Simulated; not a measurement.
# I4Cl8C4Pd2, a composed functional: a self-consistent calculation at fixed positions

Program: an electronic-structure code (development build), plane waves with its own PAW datasets. The cell is disordered. It was generated, and needn't be a real material.

## Input

Lengths are in Å, energies in eV and positions fractional. Keys for the starting density, mixing and convergence are left out.

```yaml
crystal:
  lattice:
    - [9.33471, -0.06627, 0.961867]
    - [-0.423746, 9.062031, 0.086407]
    - [0.668034, 1.719026, 5.741855]
  atoms:
    - { symbol: I, position: [0.462853, 0.670361, 0.321698] }
    - { symbol: I, position: [0.013549, 0.840198, 0.787543] }
    - { symbol: I, position: [0.425841, 0.954608, 0.761709] }
    - { symbol: I, position: [0.815785, 0.671283, 0.358736] }
    - { symbol: Cl, position: [0.96875, 0.177974, 0.814659] }
    - { symbol: Cl, position: [0.139242, 0.618314, 0.301359] }
    - { symbol: Cl, position: [0.672852, 0.419785, 0.169998] }
    - { symbol: Cl, position: [0.297088, 0.207975, 0.401198] }
    - { symbol: Cl, position: [0.93945, 0.493994, 0.800843] }
    - { symbol: Cl, position: [0.571618, 0.644188, 0.808913] }
    - { symbol: Cl, position: [0.705977, 0.937558, 0.976366] }
    - { symbol: Cl, position: [0.26391, 0.624013, 0.827256] }
    - { symbol: C, position: [0.547476, 0.200335, 0.026913] }
    - { symbol: C, position: [0.706284, 0.315968, 0.619517] }
    - { symbol: C, position: [0.985904, 0.346537, 0.362302] }
    - { symbol: C, position: [0.202273, 0.395326, 0.654545] }
    - { symbol: Pd, position: [0.135258, 0.988429, 0.186755], spin: 1.0 }
    - { symbol: Pd, position: [0.779818, 0.090243, 0.354226], spin: 1.0 }
kpoints:
  mp_grid: { grid: [2, 2, 3], shift: [0.0, 0.0, 0.0] }
magnetization:
  spin_polarized: true
scf:
  occupations: { method: gaussian, width: 0.015 }
hamiltonian:
  pseudopotentials: { kind: paw }
  xc: { exchange: { slater: 0.2, rpw86: 0.8 }, correlation: pbe }
basis:
  ecutwfc: 420
```

## Result

- Free energy: -53614.2722 eV per cell, -2978.5707 eV per atom (its zero depends on the PAW datasets)
- Energy extrapolated to zero smearing: -53614.2713 eV per cell
- Valence electrons: 176
- k-points at the start of the run: 8
- Spin: collinear
- Total spin moment of the cell: about 0.8 μB

Electrons near each atom are the smooth valence density's integral over a sphere (radii in Å: I 1.40, Cl 1.28, C 1.06, Pd 1.40). The spheres may overlap, only waves up to 11 Å⁻¹ are summed, and the values aren't ionic charges. The spin moments are the program's own, from other spheres that don't overlap.

| Atom | Electrons | Spin moment, μB |
|---|---|---|
| I 1 | 14.80 | 0.06 |
| I 2 | 14.82 | 0.04 |
| I 3 | 14.82 | 0.00 |
| I 4 | 14.82 | -0.02 |
| Cl 5 | 5.96 | 0.02 |
| Cl 6 | 5.99 | 0.02 |
| Cl 7 | 5.97 | 0.00 |
| Cl 8 | 5.97 | 0.01 |
| Cl 9 | 6.00 | 0.00 |
| Cl 10 | 6.01 | 0.03 |
| Cl 11 | 6.02 | -0.02 |
| Cl 12 | 6.00 | 0.07 |
| C 13 | 2.81 | 0.60 |
| C 14 | 2.84 | 0.24 |
| C 15 | 2.82 | -0.64 |
| C 16 | 2.79 | 0.01 |
| Pd 17 | 16.75 | 0.19 |
| Pd 18 | 16.71 | 0.05 |

Long-wave Fourier components of the smooth valence density, as its integral over the cell times exp(-iG·r), in electrons:

| h k l | d, Å | Re | Im |
|---|---|---|---|
| 1 0 0 | 9.118 | 10.6 | 8.59 |
| 0 1 0 | 8.624 | 19.4 | 26.3 |
| 1 -1 0 | 6.676 | 0.61 | -1.65 |
| 1 1 0 | 5.922 | 14.1 | -9.54 |
| 0 0 1 | 5.618 | -6.63 | -12.6 |
| 0 1 1 | 5.548 | 7.06 | 6.85 |
| 1 0 1 | 5.369 | 13.7 | -8.09 |
| 1 1 1 | 5.095 | 4.02 | -16.6 |
| 2 0 0 | 4.559 | 2.60 | 3.66 |
| 1 -1 -1 | 4.450 | -3.66 | 8.71 |
| 1 0 -1 | 4.355 | -10.4 | -7.74 |
| 0 2 0 | 4.312 | 10.3 | -21.0 |
| 2 -1 0 | 4.245 | 4.24 | -21.6 |
| 1 -1 1 | 4.161 | 1.80 | -27.6 |

This state isn't known to be the ground state.
